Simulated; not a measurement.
# GaV4Se8, r2SCAN: a self-consistent calculation at fixed positions

Program: an electronic-structure code (development build), plane waves with its own PAW datasets. The cell matches entry 1526225 of the Crystallography Open Database, at 1.016 times its volume per atom.

## Input

Lengths are in Å, energies in eV and positions fractional. Keys for the starting density, mixing and convergence are left out.

```yaml
crystal:
  lattice:
    - [0.0, 5.095221, 5.095221]
    - [5.095221, 0.0, 5.095221]
    - [5.095221, 5.095221, 0.0]
  atoms:
    - { symbol: Ga, position: [0.0, 0.0, 0.0] }
    - { symbol: V, position: [0.6034, 0.6034, 0.6034] }
    - { symbol: V, position: [0.1898, 0.6034, 0.6034] }
    - { symbol: V, position: [0.6034, 0.6034, 0.1898] }
    - { symbol: V, position: [0.6034, 0.1898, 0.6034] }
    - { symbol: Se, position: [0.3678, 0.3678, 0.3678] }
    - { symbol: Se, position: [0.8966, 0.3678, 0.3678] }
    - { symbol: Se, position: [0.3678, 0.3678, 0.8966] }
    - { symbol: Se, position: [0.3678, 0.8966, 0.3678] }
    - { symbol: Se, position: [0.8637, 0.8637, 0.8637] }
    - { symbol: Se, position: [0.4089, 0.8637, 0.8637] }
    - { symbol: Se, position: [0.8637, 0.8637, 0.4089] }
    - { symbol: Se, position: [0.8637, 0.4089, 0.8637] }
kpoints:
  mp_grid: { grid: [3, 3, 3], shift: [0.0, 0.0, 0.0] }
magnetization:
  spin_polarized: false
scf:
  occupations: { method: fermi_dirac, width: 0.0926 }
  lower_state_search: "off"
hamiltonian:
  pseudopotentials: { kind: paw }
  xc: r2scan
total_charge: -1
basis:
  ecutwfc: 500
```

## Result

- Free energy: -59283.9300 eV per cell, -4560.3023 eV per atom (its zero depends on the PAW datasets)
- Energy extrapolated to zero smearing: -59283.7656 eV per cell
- Valence electrons: 194
- k-points at the start of the run: 4
- Spin: not polarised

Electrons near each atom are the smooth valence density's integral over a sphere (radii in Å: Ga 1.40, V 1.40, Se 1.40). The spheres may overlap, only waves up to 11 Å⁻¹ are summed, and the values aren't ionic charges.

| Atom | Electrons |
|---|---|
| Ga 1 | 12.24 |
| V 2 | 12.30 |
| V 3 | 12.30 |
| V 4 | 12.30 |
| V 5 | 12.30 |
| Se 6 | 15.22 |
| Se 7 | 15.22 |
| Se 8 | 15.22 |
| Se 9 | 15.22 |
| Se 10 | 15.17 |
| Se 11 | 15.17 |
| Se 12 | 15.17 |
| Se 13 | 15.17 |

Long-wave Fourier components of the smooth valence density, as its integral over the cell times exp(-iG·r), in electrons:

| h k l | d, Å | Re | Im |
|---|---|---|---|
| 0 0 1 | 5.883 | -12.9 | 11.6 |
| 0 1 0 | 5.883 | -12.9 | 11.6 |
| 1 0 0 | 5.883 | -12.9 | 11.6 |
| 1 1 1 | 5.883 | -12.9 | -11.6 |
| 0 1 1 | 5.095 | 10.1 | 0.00 |
| 1 0 1 | 5.095 | 10.1 | 0.00 |
| 1 1 0 | 5.095 | 10.1 | 0.00 |
| 0 1 -1 | 3.603 | 13.8 | 0.00 |
| 1 0 -1 | 3.603 | 13.8 | 0.00 |
| 1 1 2 | 3.603 | 13.8 | 0.00 |
| 1 2 1 | 3.603 | 13.8 | 0.00 |
| 1 -1 0 | 3.603 | 13.8 | 0.00 |
| 2 1 1 | 3.603 | 13.8 | 0.00 |
| 0 1 2 | 3.072 | 17.1 | 10.6 |

This state isn't known to be the ground state.
